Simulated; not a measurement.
# CdCrF6, LDA +U: a self-consistent calculation at fixed positions

Program: an electronic-structure code (development build), plane waves with its own PAW datasets. The cell is strained, with displaced atoms. It was generated, and needn't be a real material.

## Input

Lengths are in Å, energies in eV and positions fractional. Keys for the starting density, mixing and convergence are left out.

```yaml
crystal:
  lattice:
    - [2.543428, 4.636502, 0.163687]
    - [-2.512247, 4.6185, 0.100158]
    - [0.047594, -2.945957, 4.84887]
  atoms:
    - { symbol: Cd, position: [0.509102, 0.485413, 0.493892] }
    - { symbol: Cr, position: [0.992651, 0.004521, 0.001551], spin: -0.1 }
    - { symbol: F, position: [0.226038, 0.625044, 0.782091] }
    - { symbol: F, position: [0.896511, 0.22254, 0.760129] }
    - { symbol: F, position: [0.633541, 0.944964, 0.781594] }
    - { symbol: F, position: [0.776863, 0.358823, 0.226098] }
    - { symbol: F, position: [0.04081, 0.783537, 0.228204] }
    - { symbol: F, position: [0.396242, 0.056227, 0.225094] }
kpoints:
  mp_grid: { grid: [4, 4, 4], shift: [0.5, 0.5, 0.0] }
magnetization:
  spin_polarized: true
scf:
  occupations: { method: fermi_dirac }
hamiltonian:
  pseudopotentials: { kind: paw }
  xc: lda
  hubbard:
    projectors: all-electron-ortho-atomic
    sites: [{ species: Cr, l: d, u_eff: 1.54 }]
    double_counting: amf
basis:
  ecutwfc: 420
```

## Result

- Free energy: -16204.2915 eV per cell, -2025.5364 eV per atom (its zero depends on the PAW datasets)
- Valence electrons: 76
- Spin: collinear
- Total spin moment of the cell: about -2.0 μB

Electrons near each atom are the smooth valence density's integral over a sphere (radii in Å: Cd 1.40, Cr 1.40, F 0.96). The spheres may overlap, only waves up to 11 Å⁻¹ are summed, and the values aren't ionic charges. The spin moments are the program's own, from other spheres that don't overlap.

| Atom | Electrons | Spin moment, μB |
|---|---|---|
| Cd 1 | 18.52 | 0.00 |
| Cr 2 | 14.34 | -1.52 |
| F 3 | 6.65 | -0.01 |
| F 4 | 6.67 | -0.03 |
| F 5 | 6.62 | -0.01 |
| F 6 | 6.69 | -0.02 |
| F 7 | 6.62 | -0.02 |
| F 8 | 6.60 | -0.01 |

Eigenvalues of the Hubbard occupation matrices (spin up; spin down):

- Cr 2 3d: 0.16 0.17 0.22 0.29 0.30; 0.33 0.34 0.34 0.94 0.96

Long-wave Fourier components of the smooth valence density, as its integral over the cell times exp(-iG·r), in electrons:

| h k l | d, Å | Re | Im |
|---|---|---|---|
| 0 0 1 | 4.930 | 0.56 | -0.82 |
| 1 1 -1 | 4.342 | -0.63 | -0.44 |
| 1 0 0 | 4.316 | -1.25 | 4.43 |
| 0 1 0 | 4.245 | 0.77 | -2.26 |
| 1 1 0 | 4.023 | 29.6 | 3.49 |
| 0 1 -1 | 3.786 | 27.2 | 1.97 |
| 1 0 -1 | 3.732 | 26.5 | -0.53 |
| 1 0 1 | 2.913 | 20.7 | -0.14 |
| 0 1 1 | 2.845 | 21.4 | 1.34 |
| 1 1 -2 | 2.811 | 20.8 | -1.93 |
| 2 1 -1 | 2.638 | 5.62 | -0.10 |
| 1 2 -1 | 2.624 | 8.87 | -0.09 |
| 1 1 1 | 2.558 | -7.35 | 1.53 |
| 1 -1 0 | 2.527 | 4.73 | -0.80 |

This state isn't known to be the ground state.
